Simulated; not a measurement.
# Ag3Cs3S6, PBE: a self-consistent calculation at fixed positions

Program: an electronic-structure code (development build), plane waves with its own PAW datasets. The cell is a known structure type with other elements put in, then strained and with its atoms displaced. It was generated, and needn't be a real material.

## Input

Lengths are in Å, energies in eV and positions fractional. Keys for the starting density, mixing and convergence are left out.

```yaml
crystal:
  lattice:
    - [2.135811, 3.778442, 0.119267]
    - [-2.121699, 3.770295, 0.046359]
    - [0.341429, 0.447812, 19.993831]
  atoms:
    - { symbol: Ag, position: [0.005436, 0.98548, 0.003198] }
    - { symbol: Ag, position: [0.331407, 0.304621, 0.667344] }
    - { symbol: Ag, position: [0.699706, 0.652261, 0.32302] }
    - { symbol: Cs, position: [0.992958, 0.020425, 0.501697] }
    - { symbol: Cs, position: [0.319421, 0.340758, 0.166643] }
    - { symbol: Cs, position: [0.673262, 0.649334, 0.838091] }
    - { symbol: S, position: [0.018486, 0.98929, 0.251321] }
    - { symbol: S, position: [0.015618, 0.000666, 0.747178] }
    - { symbol: S, position: [0.329553, 0.336663, 0.925235] }
    - { symbol: S, position: [0.650045, 0.691656, 0.07026] }
    - { symbol: S, position: [0.339181, 0.34297, 0.405762] }
    - { symbol: S, position: [0.665374, 0.664031, 0.588047] }
kpoints:
  mp_grid: { grid: [5, 5, 1], shift: [0.0, 0.5, 0.0] }
magnetization:
  spin_polarized: false
scf:
  occupations: { method: fermi_dirac }
  lower_state_search: "off"
hamiltonian:
  pseudopotentials: { kind: paw }
  xc: pbe
basis:
  ecutwfc: 420
```

## Result

- Free energy: -45194.8801 eV per cell, -3766.2400 eV per atom (its zero depends on the PAW datasets)
- Energy extrapolated to zero smearing: -45194.6274 eV per cell
- Valence electrons: 120
- k-points at the start of the run: 13
- Spin: not polarised

Electrons near each atom are the smooth valence density's integral over a sphere (radii in Å: Ag 1.40, Cs 1.40, S 1.32). The spheres may overlap, only waves up to 11 Å⁻¹ are summed, and the values aren't ionic charges.

| Atom | Electrons |
|---|---|
| Ag 1 | 17.76 |
| Ag 2 | 17.72 |
| Ag 3 | 17.73 |
| Cs 4 | 6.75 |
| Cs 5 | 6.76 |
| Cs 6 | 6.75 |
| S 7 | 5.12 |
| S 8 | 5.07 |
| S 9 | 5.08 |
| S 10 | 5.08 |
| S 11 | 5.04 |
| S 12 | 5.09 |

Long-wave Fourier components of the smooth valence density, as its integral over the cell times exp(-iG·r), in electrons:

| h k l | d, Å | Re | Im |
|---|---|---|---|
| 0 0 1 | 19.971 | 1.89 | -0.99 |
| 0 0 2 | 9.985 | -1.41 | -1.63 |
| 0 0 3 | 6.657 | 34.6 | 3.10 |
| 0 0 4 | 4.993 | 4.27 | -3.04 |
| 0 0 5 | 3.994 | -2.81 | -4.05 |
| 1 1 0 | 3.772 | -3.39 | -0.80 |
| 1 1 1 | 3.736 | 3.31 | 0.28 |
| 1 0 0 | 3.711 | 2.93 | -0.20 |
| 0 1 0 | 3.702 | 0.81 | -0.57 |
| 1 0 1 | 3.682 | 28.8 | -2.96 |
| 1 1 -1 | 3.676 | 27.9 | 1.15 |
| 0 1 -1 | 3.645 | -2.08 | 0.83 |
| 0 1 1 | 3.635 | 29.8 | 6.09 |
| 1 0 -1 | 3.615 | -2.59 | 1.49 |

This state isn't known to be the ground state.
